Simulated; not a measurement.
# P2S2Os2, r2SCAN: a self-consistent calculation at fixed positions

Program: an electronic-structure code (development build), plane waves with its own PAW datasets. The cell is a known structure type with other elements put in, at an estimated volume. It was generated, and needn't be a real material.

## Input

Lengths are in Å, energies in eV and positions fractional. Keys for the starting density, mixing and convergence are left out.

```yaml
crystal:
  lattice:
    - [3.614533, 0.0, 0.0]
    - [0.0, 3.614533, 0.0]
    - [0.0, 0.0, 7.565588]
  atoms:
    - { symbol: P, position: [0.0, 0.0, 0.0] }
    - { symbol: P, position: [0.5, 0.5, 0.0] }
    - { symbol: S, position: [0.5, 0.0, 0.65] }
    - { symbol: S, position: [0.0, 0.5, 0.35] }
    - { symbol: Os, position: [0.5, 0.0, 0.265] }
    - { symbol: Os, position: [0.0, 0.5, 0.735] }
kpoints:
  mp_grid: { grid: [5, 5, 3], shift: [0.0, 0.0, 0.0] }
magnetization:
  spin_polarized: false
scf:
  occupations: { method: fermi_dirac }
  lower_state_search: "off"
hamiltonian:
  pseudopotentials: { kind: paw }
  xc: r2scan
basis:
  ecutwfc: 500
```

## Result

- Free energy: -26120.2473 eV per cell, -4353.3745 eV per atom (its zero depends on the PAW datasets)
- Energy extrapolated to zero smearing: -26120.1498 eV per cell
- Valence electrons: 54
- k-points at the start of the run: 12
- Spin: not polarised

Electrons near each atom are the smooth valence density's integral over a sphere (radii in Å: P 1.39, S 1.32, Os 1.40). The spheres may overlap, only waves up to 11 Å⁻¹ are summed, and the values aren't ionic charges.

| Atom | Electrons |
|---|---|
| P 1 | 4.57 |
| P 2 | 4.57 |
| S 3 | 5.26 |
| S 4 | 5.26 |
| Os 5 | 14.61 |
| Os 6 | 14.61 |

Long-wave Fourier components of the smooth valence density, as the integral over the cell of the density times exp(-iG·r), in electrons:

| h k l | d, Å | Re | Im |
|---|---|---|---|
| 0 0 1 | 7.566 | -0.49 | 0.00 |
| 0 0 2 | 3.783 | -18.7 | 0.00 |
| 0 1 1 | 3.261 | 0.00 | -14.9 |
| 0 1 -1 | 3.261 | 0.00 | 14.9 |
| 1 0 1 | 3.261 | 0.00 | 14.9 |
| 1 0 -1 | 3.261 | 0.00 | -14.9 |
| 0 1 2 | 2.613 | 0.00 | -0.95 |
| 0 1 -2 | 2.613 | 0.00 | 0.95 |
| 1 0 2 | 2.613 | 0.00 | 0.95 |
| 1 0 -2 | 2.613 | 0.00 | -0.95 |
| 1 1 0 | 2.556 | -16.5 | 0.00 |
| 1 -1 0 | 2.556 | -16.5 | 0.00 |
| 0 0 3 | 2.522 | 9.35 | 0.00 |
| 1 1 1 | 2.421 | 5.01 | 0.00 |

This state isn't known to be the ground state.
